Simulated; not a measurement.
# Ru2Sb4, a composed functional: a self-consistent calculation at fixed positions

Program: an electronic-structure code (development build), plane waves with its own PAW datasets. The cell is strained, with displaced atoms. It was generated, and needn't be a real material.

## Input

Lengths are in Å, energies in eV and positions fractional. Keys for the starting density, mixing and convergence are left out.

```yaml
crystal:
  lattice:
    - [6.104378, 0.023772, -0.023451]
    - [0.02666, 6.830251, -0.027344]
    - [-0.012527, -0.013024, 3.261319]
  atoms:
    - { symbol: Ru, position: [0.003527, 0.001145, 0.008016] }
    - { symbol: Ru, position: [0.500452, 0.502268, 0.517076] }
    - { symbol: Sb, position: [0.175477, 0.346615, 0.984883] }
    - { symbol: Sb, position: [0.819983, 0.640651, 0.013966] }
    - { symbol: Sb, position: [0.680847, 0.139301, 0.508246] }
    - { symbol: Sb, position: [0.307888, 0.853425, 0.502084] }
kpoints:
  mp_grid: { grid: [3, 3, 6], shift: [0.0, 0.0, 0.0] }
magnetization:
  spin_polarized: false
scf:
  occupations: { method: tetrahedron }
  lower_state_search: "off"
hamiltonian:
  pseudopotentials: { kind: paw }
  xc: { exchange: { rpw86: 0.85, slater: 0.15 }, correlation: lyp }
basis:
  ecutwfc: 420
```

## Result

- Free energy: -37743.7500 eV per cell, -6290.6250 eV per atom (its zero depends on the PAW datasets)
- Valence electrons: 92
- k-points at the start of the run: 28
- Spin: not polarised

Electrons near each atom are the smooth valence density's integral over a sphere (radii in Å: Ru 1.40, Sb 1.40). The spheres may overlap, only waves up to 11 Å⁻¹ are summed, and the values aren't ionic charges.

| Atom | Electrons |
|---|---|
| Ru 1 | 15.25 |
| Ru 2 | 15.14 |
| Sb 3 | 13.20 |
| Sb 4 | 13.20 |
| Sb 5 | 13.19 |
| Sb 6 | 13.22 |

Long-wave Fourier components of the smooth valence density, as its integral over the cell times exp(-iG·r), in electrons:

| h k l | d, Å | Re | Im |
|---|---|---|---|
| 0 1 0 | 6.830 | 0.54 | -0.16 |
| 1 0 0 | 6.104 | 1.27 | -0.46 |
| 1 1 0 | 4.569 | 13.9 | -1.19 |
| 1 -1 0 | 4.534 | 13.6 | -0.60 |
| 0 2 0 | 3.415 | 11.8 | -1.10 |
| 0 0 1 | 3.261 | -0.01 | 1.28 |
| 2 0 0 | 3.052 | -3.95 | -1.71 |
| 1 2 0 | 2.990 | 30.4 | 2.59 |
| 1 -2 0 | 2.970 | -31.4 | 0.95 |
| 0 1 -1 | 2.952 | -3.91 | 0.26 |
| 0 1 1 | 2.934 | -0.90 | -2.01 |
| 1 0 -1 | 2.886 | 31.9 | 1.78 |
| 1 0 1 | 2.867 | 33.9 | -1.55 |
| 2 1 0 | 2.795 | -20.9 | -2.14 |

This state isn't known to be the ground state.
